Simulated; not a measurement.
# SbPdRu, a composed functional: a self-consistent calculation at fixed positions

Program: an electronic-structure code (development build), plane waves with its own PAW datasets. The cell is a known structure type with other elements put in, then strained and with its atoms displaced. It was generated, and needn't be a real material.

## Input

Lengths are in Å, energies in eV and positions fractional. Keys for the starting density, mixing and convergence are left out.

```yaml
crystal:
  lattice:
    - [0.003143, 3.028068, 3.027729]
    - [3.035262, -0.003362, 3.034234]
    - [3.033616, 3.032926, -0.001716]
  atoms:
    - { symbol: Sb, position: [0.495349, 0.505469, 0.494298] }
    - { symbol: Pd, position: [0.987382, 0.98095, 0.016602] }
    - { symbol: Ru, position: [0.256811, 0.229809, 0.237471] }
kpoints:
  mp_grid: { grid: [5, 5, 5], shift: [0.5, 0.5, 0.5] }
magnetization:
  spin_polarized: false
scf:
  occupations: { method: methfessel_paxton, width: 0.0344 }
  lower_state_search: "off"
hamiltonian:
  pseudopotentials: { kind: paw }
  xc: { exchange: { rpw86: 0.72, rpbe: 0.28 }, correlation: lyp }
basis:
  ecutwfc: 420
```

## Result

- Free energy: -19432.0069 eV per cell, -6477.3356 eV per atom (its zero depends on the PAW datasets)
- Energy extrapolated to zero smearing: -19432.0069 eV per cell
- Valence electrons: 49
- k-points at the start of the run: 63
- Spin: not polarised

Electrons near each atom are the smooth valence density's integral over a sphere (radii in Å: Sb 1.40, Pd 1.40, Ru 1.40). The spheres may overlap, only waves up to 11 Å⁻¹ are summed, and the values aren't ionic charges.

| Atom | Electrons |
|---|---|
| Sb 1 | 13.34 |
| Pd 2 | 17.43 |
| Ru 3 | 15.43 |

Long-wave Fourier components of the smooth valence density, as its integral over the cell times exp(-iG·r), in electrons:

| h k l | d, Å | Re | Im |
|---|---|---|---|
| 0 1 0 | 3.506 | 4.34 | -9.03 |
| 0 0 1 | 3.503 | 3.82 | -12.7 |
| 1 1 1 | 3.501 | 1.18 | 11.8 |
| 1 0 0 | 3.496 | 2.51 | -10.2 |
| 0 1 1 | 3.033 | 11.1 | -1.82 |
| 1 0 1 | 3.032 | 10.9 | -0.06 |
| 1 1 0 | 3.032 | 10.7 | 1.47 |
| 0 1 -1 | 2.147 | 20.8 | 1.69 |
| 1 2 1 | 2.146 | 20.6 | 3.57 |
| 1 1 2 | 2.145 | 20.8 | 1.89 |
| 1 -1 0 | 2.144 | 20.9 | -1.03 |
| 1 0 -1 | 2.143 | 20.8 | 0.67 |
| 2 1 1 | 2.141 | 20.8 | 2.57 |
| 1 2 0 | 1.830 | -0.12 | 6.99 |

This state isn't known to be the ground state.
